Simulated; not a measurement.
# Pb2Se2O6, PBE: a self-consistent calculation at fixed positions

Program: an electronic-structure code (development build), plane waves with its own PAW datasets. The cell matches entry 9009423 of the Crystallography Open Database, at 1.001 times its volume per atom.

## Input

Lengths are in Å, energies in eV and positions fractional. Keys for the starting density, mixing and convergence are left out.

```yaml
crystal:
  lattice:
    - [4.544911, 0.0, 0.0]
    - [0.0, 5.51517, 0.0]
    - [-1.889874, 0.0, 6.360955]
  atoms:
    - { symbol: Pb, position: [0.6386, 0.25, 0.3011] }
    - { symbol: Pb, position: [0.3614, 0.75, 0.6989] }
    - { symbol: Se, position: [0.0847, 0.75, 0.1634] }
    - { symbol: Se, position: [0.9153, 0.25, 0.8366] }
    - { symbol: O, position: [0.704, 0.75, 0.124] }
    - { symbol: O, position: [0.296, 0.25, 0.876] }
    - { symbol: O, position: [0.199, 0.512, 0.338] }
    - { symbol: O, position: [0.801, 0.012, 0.662] }
    - { symbol: O, position: [0.801, 0.488, 0.662] }
    - { symbol: O, position: [0.199, 0.988, 0.338] }
kpoints:
  mp_grid: { grid: [4, 3, 3], shift: [0.0, 0.5, 0.5] }
magnetization:
  spin_polarized: false
scf:
  occupations: { method: fermi_dirac }
  lower_state_search: "off"
hamiltonian:
  pseudopotentials: { kind: paw }
  xc: pbe
basis:
  ecutwfc: 420
```

## Result

- Free energy: -38150.9500 eV per cell, -3815.0950 eV per atom (its zero depends on the PAW datasets)
- Energy extrapolated to zero smearing: -38150.9500 eV per cell
- Valence electrons: 96
- k-points at the start of the run: 14
- Spin: not polarised

Electrons near each atom are the smooth valence density's integral over a sphere (radii in Å: Pb 1.40, Se 1.40, O 0.95). The spheres may overlap, only waves up to 11 Å⁻¹ are summed, and the values aren't ionic charges.

| Atom | Electrons |
|---|---|
| Pb 1 | 11.75 |
| Pb 2 | 11.75 |
| Se 3 | 16.75 |
| Se 4 | 16.75 |
| O 5 | 5.74 |
| O 6 | 5.74 |
| O 7 | 5.71 |
| O 8 | 5.71 |
| O 9 | 5.71 |
| O 10 | 5.71 |

Long-wave Fourier components of the smooth valence density, as its integral over the cell times exp(-iG·r), in electrons:

| h k l | d, Å | Re | Im |
|---|---|---|---|
| 0 0 1 | 6.361 | 3.53 | 0.00 |
| 1 0 0 | 4.357 | 12.8 | 0.00 |
| 1 0 -1 | 4.194 | 16.2 | 0.00 |
| 0 1 1 | 4.167 | 11.7 | 0.00 |
| 0 1 -1 | 4.167 | -11.7 | 0.00 |
| 1 1 0 | 3.419 | 16.6 | 0.00 |
| 1 -1 0 | 3.419 | -16.6 | 0.00 |
| 1 1 -1 | 3.338 | -30.2 | 0.00 |
| 1 -1 -1 | 3.338 | 30.2 | 0.00 |
| 1 0 1 | 3.195 | 1.23 | 0.00 |
| 0 0 2 | 3.180 | -30.9 | 0.00 |
| 1 0 -2 | 3.009 | -10.6 | 0.00 |
| 1 1 1 | 2.765 | 17.4 | 0.00 |
| 1 -1 1 | 2.765 | -17.4 | 0.00 |

This state isn't known to be the ground state.
